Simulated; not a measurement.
# Nb3CsO10Sr2, a composed functional: a self-consistent calculation at fixed positions

Program: an electronic-structure code (development build), plane waves with its own PAW datasets. The cell is strained, with displaced atoms. It was generated, and needn't be a real material.

## Input

Lengths are in Å, energies in eV and positions fractional. Keys for the starting density, mixing and convergence are left out.

```yaml
crystal:
  lattice:
    - [3.80684848, 0.00214755, 0.03172194]
    - [0.00214755, 3.86972535, 0.01395729]
    - [0.12512781, 0.05505479, 15.24361422]
  atoms:
    - { symbol: Nb, position: [0.98918073, 0.01419909, 0.28676851] }
    - { symbol: Nb, position: [0.99147923, 0.00912361, 0.7161543] }
    - { symbol: Cs, position: [0.50467575, 0.52408752, 0.50048752] }
    - { symbol: Nb, position: [0.9983259, 0.00656623, 0.00187762] }
    - { symbol: O, position: [0.98842114, 0.0127954, 0.12734423] }
    - { symbol: O, position: [0.99753225, 0.97975598, 0.87457319] }
    - { symbol: O, position: [0.01792063, 0.501704, 0.00184352] }
    - { symbol: O, position: [0.50183111, 0.98524458, 0.00575386] }
    - { symbol: Sr, position: [0.48479759, 0.50023403, 0.14415699] }
    - { symbol: Sr, position: [0.48171307, 0.49116534, 0.86244793] }
    - { symbol: O, position: [0.99087412, 0.01108174, 0.3911647] }
    - { symbol: O, position: [0.98789538, 0.99309476, 0.60727618] }
    - { symbol: O, position: [0.9887392, 0.51502459, 0.25709008] }
    - { symbol: O, position: [0.4825208, 0.9983742, 0.25661505] }
    - { symbol: O, position: [0.99448581, 0.48760873, 0.74412645] }
    - { symbol: O, position: [0.47835256, 0.99782883, 0.74455567] }
kpoints:
  mp_grid: { grid: [5, 5, 2], shift: [0.0, 0.5, 0.5] }
magnetization:
  spin_polarized: false
scf:
  occupations: { method: fermi_dirac }
  lower_state_search: "off"
hamiltonian:
  pseudopotentials: { kind: paw }
  xc: { exchange: b88, correlation: lda }
basis:
  ecutwfc: 420
```

## Result

- Free energy: -32579.8924 eV per cell, -2036.2433 eV per atom (its zero depends on the PAW datasets)
- Energy extrapolated to zero smearing: -32579.8924 eV per cell
- Valence electrons: 128
- k-points at the start of the run: 25
- Spin: not polarised

Electrons near each atom are the smooth valence density's integral over a sphere (radii in Å: Nb 1.40, Cs 1.40, O 0.95, Sr 1.40). The spheres may overlap, only waves up to 11 Å⁻¹ are summed, and the values aren't ionic charges.

| Atom | Electrons |
|---|---|
| Nb 1 | 13.06 |
| Nb 2 | 12.80 |
| Cs 3 | 6.73 |
| Nb 4 | 12.65 |
| O 5 | 5.81 |
| O 6 | 5.79 |
| O 7 | 5.90 |
| O 8 | 5.93 |
| Sr 9 | 8.11 |
| Sr 10 | 8.09 |
| O 11 | 6.02 |
| O 12 | 5.91 |
| O 13 | 5.85 |
| O 14 | 5.87 |
| O 15 | 5.85 |
| O 16 | 5.87 |

Long-wave Fourier components of the smooth valence density, as its integral over the cell times exp(-iG·r), in electrons:

| h k l | d, Å | Re | Im |
|---|---|---|---|
| 0 0 1 | 15.242 | 20.7 | -0.70 |
| 0 0 2 | 7.621 | -14.6 | -0.19 |
| 0 0 3 | 5.081 | 13.8 | -0.40 |
| 0 1 0 | 3.870 | 29.2 | -0.37 |
| 0 0 4 | 3.810 | 23.0 | -1.14 |
| 1 0 0 | 3.807 | 29.1 | -0.15 |
| 0 1 1 | 3.757 | 0.43 | -0.27 |
| 0 1 -1 | 3.744 | 0.89 | -0.02 |
| 1 0 1 | 3.708 | 1.34 | -1.57 |
| 1 0 -1 | 3.679 | 0.03 | -1.90 |
| 0 1 2 | 3.460 | -5.99 | 1.37 |
| 0 1 -2 | 3.440 | -5.74 | 1.87 |
| 1 0 2 | 3.428 | -5.48 | 0.21 |
| 1 0 -2 | 3.383 | -6.17 | -0.39 |

This state isn't known to be the ground state.
